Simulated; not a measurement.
# Mg2Mn2Ge2, PBE: a self-consistent calculation at fixed positions

Program: an electronic-structure code (development build), plane waves with its own PAW datasets. The cell is strained, with displaced atoms. It was generated, and needn't be a real material.

## Input

Lengths are in Å, energies in eV and positions fractional. Keys for the starting density, mixing and convergence are left out.

```yaml
crystal:
  lattice:
    - [4.000151, 0.011118, -0.015246]
    - [0.011118, 3.932811, -0.005643]
    - [-0.025198, -0.009327, 6.601384]
  atoms:
    - { symbol: Mg, position: [0.001389, 0.480405, 0.167086] }
    - { symbol: Mg, position: [0.526151, 0.020547, 0.826017] }
    - { symbol: Mn, position: [0.004682, 0.9984, 0.998251] }
    - { symbol: Mn, position: [0.50157, 0.512545, 0.995961] }
    - { symbol: Ge, position: [0.988676, 0.512734, 0.742619] }
    - { symbol: Ge, position: [0.512988, 0.987037, 0.261589] }
kpoints:
  mp_grid: { grid: [5, 5, 3], shift: [0.0, 0.5, 0.0] }
magnetization:
  spin_polarized: false
scf:
  occupations: { method: fermi_dirac }
  lower_state_search: "off"
hamiltonian:
  pseudopotentials: { kind: paw }
  xc: pbe
basis:
  ecutwfc: 420
```

## Result

- Free energy: -20230.8424 eV per cell, -3371.8071 eV per atom (its zero depends on the PAW datasets)
- Energy extrapolated to zero smearing: -20230.7229 eV per cell
- Valence electrons: 78
- k-points at the start of the run: 38
- Spin: not polarised

Electrons near each atom are the smooth valence density's integral over a sphere (radii in Å: Mg 1.40, Mn 1.40, Ge 1.40). The spheres may overlap, only waves up to 11 Å⁻¹ are summed, and the values aren't ionic charges.

| Atom | Electrons |
|---|---|
| Mg 1 | 9.75 |
| Mg 2 | 9.77 |
| Mn 3 | 15.10 |
| Mn 4 | 15.08 |
| Ge 5 | 12.99 |
| Ge 6 | 12.92 |

Long-wave Fourier components of the smooth valence density, as its integral over the cell times exp(-iG·r), in electrons:

| h k l | d, Å | Re | Im |
|---|---|---|---|
| 0 0 1 | 6.601 | 34.9 | 0.71 |
| 1 0 0 | 4.000 | 0.12 | 2.71 |
| 0 1 0 | 3.933 | 0.03 | 0.85 |
| 1 0 -1 | 3.433 | 1.66 | -7.23 |
| 1 0 1 | 3.409 | -0.44 | 7.68 |
| 0 1 -1 | 3.383 | -0.56 | 7.72 |
| 0 1 1 | 3.374 | -0.48 | -7.73 |
| 0 0 2 | 3.301 | -5.90 | 1.00 |
| 1 1 0 | 2.812 | -11.9 | 0.20 |
| 1 -1 0 | 2.797 | -11.9 | 1.55 |
| 1 1 -1 | 2.594 | 16.0 | -0.92 |
| 1 1 1 | 2.580 | 11.1 | -0.11 |
| 1 -1 -1 | 2.578 | 10.1 | 0.67 |
| 1 -1 1 | 2.572 | 16.6 | 0.91 |

This state isn't known to be the ground state.
